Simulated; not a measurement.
# B6Th, a composed functional: a self-consistent calculation at fixed positions

Program: an electronic-structure code (development build), plane waves with its own PAW datasets. The cell is strained, with displaced atoms. It was generated, and needn't be a real material.

## Input

Lengths are in Å, energies in eV and positions fractional. Keys for the starting density, mixing and convergence are left out.

```yaml
crystal:
  lattice:
    - [4.066336, -0.028622, -0.003785]
    - [-0.028622, 4.184207, 0.013772]
    - [-0.003785, 0.013772, 4.087124]
  atoms:
    - { symbol: B, position: [0.210013, 0.499398, 0.471391] }
    - { symbol: B, position: [0.50035, 0.211203, 0.520929] }
    - { symbol: B, position: [0.77047, 0.490378, 0.470446] }
    - { symbol: B, position: [0.461114, 0.810443, 0.543522] }
    - { symbol: B, position: [0.462553, 0.477177, 0.193186] }
    - { symbol: B, position: [0.483707, 0.526763, 0.707402] }
    - { symbol: Th, position: [0.002439, 0.986418, 0.031083] }
kpoints:
  mp_grid: { grid: [3, 3, 3], shift: [0, 0, 0] }
magnetization:
  spin_polarized: false
scf:
  occupations: { method: fermi_dirac }
hamiltonian:
  pseudopotentials: { kind: paw }
  xc: { exchange: pbesol, correlation: pbesol, exx: { coeff: 0.085 } }
basis:
  ecutwfc: 420
```

## Result

The hybrid ran on the mesh above. Its free energy and density were then corrected to a 5×4×5 mesh, by adding the change that a PBEsol run showed between the two meshes.

- Free energy: -13989.1688 eV per cell, -1998.4527 eV per atom (its zero depends on the PAW datasets)
- Valence electrons: 30
- k-points at the start of the run: 14
- Spin: not polarised

Electrons near each atom are the smooth valence density's integral over a sphere (radii in Å: B 1.15, Th 1.40). The spheres may overlap, only waves up to 11 Å⁻¹ are summed, and the values aren't ionic charges.

| Atom | Electrons |
|---|---|
| B 1 | 4.14 |
| B 2 | 3.95 |
| B 3 | 3.84 |
| B 4 | 3.90 |
| B 5 | 3.57 |
| B 6 | 4.60 |
| Th 7 | 8.52 |

Long-wave Fourier components of the smooth valence density, as its integral over the cell times exp(-iG·r), in electrons:

| h k l | d, Å | Re | Im |
|---|---|---|---|
| 0 1 0 | 4.184 | -0.58 | 0.40 |
| 0 0 1 | 4.087 | -1.66 | -1.08 |
| 1 0 0 | 4.066 | -1.00 | -1.25 |
| 1 -1 0 | 2.936 | 4.60 | -0.08 |
| 0 1 1 | 2.933 | 4.82 | 0.26 |
| 0 1 -1 | 2.914 | 5.89 | 0.46 |
| 1 1 0 | 2.896 | 5.24 | 0.60 |
| 1 0 -1 | 2.885 | 5.50 | 1.67 |
| 1 0 1 | 2.880 | 5.33 | -1.35 |
| 1 -1 -1 | 2.391 | 3.62 | 0.33 |
| 1 -1 1 | 2.378 | 2.86 | -0.52 |
| 1 1 1 | 2.367 | 3.15 | 0.03 |
| 1 1 -1 | 2.359 | 1.94 | 0.48 |
| 0 2 0 | 2.092 | 2.89 | 0.39 |

This state isn't known to be the ground state.
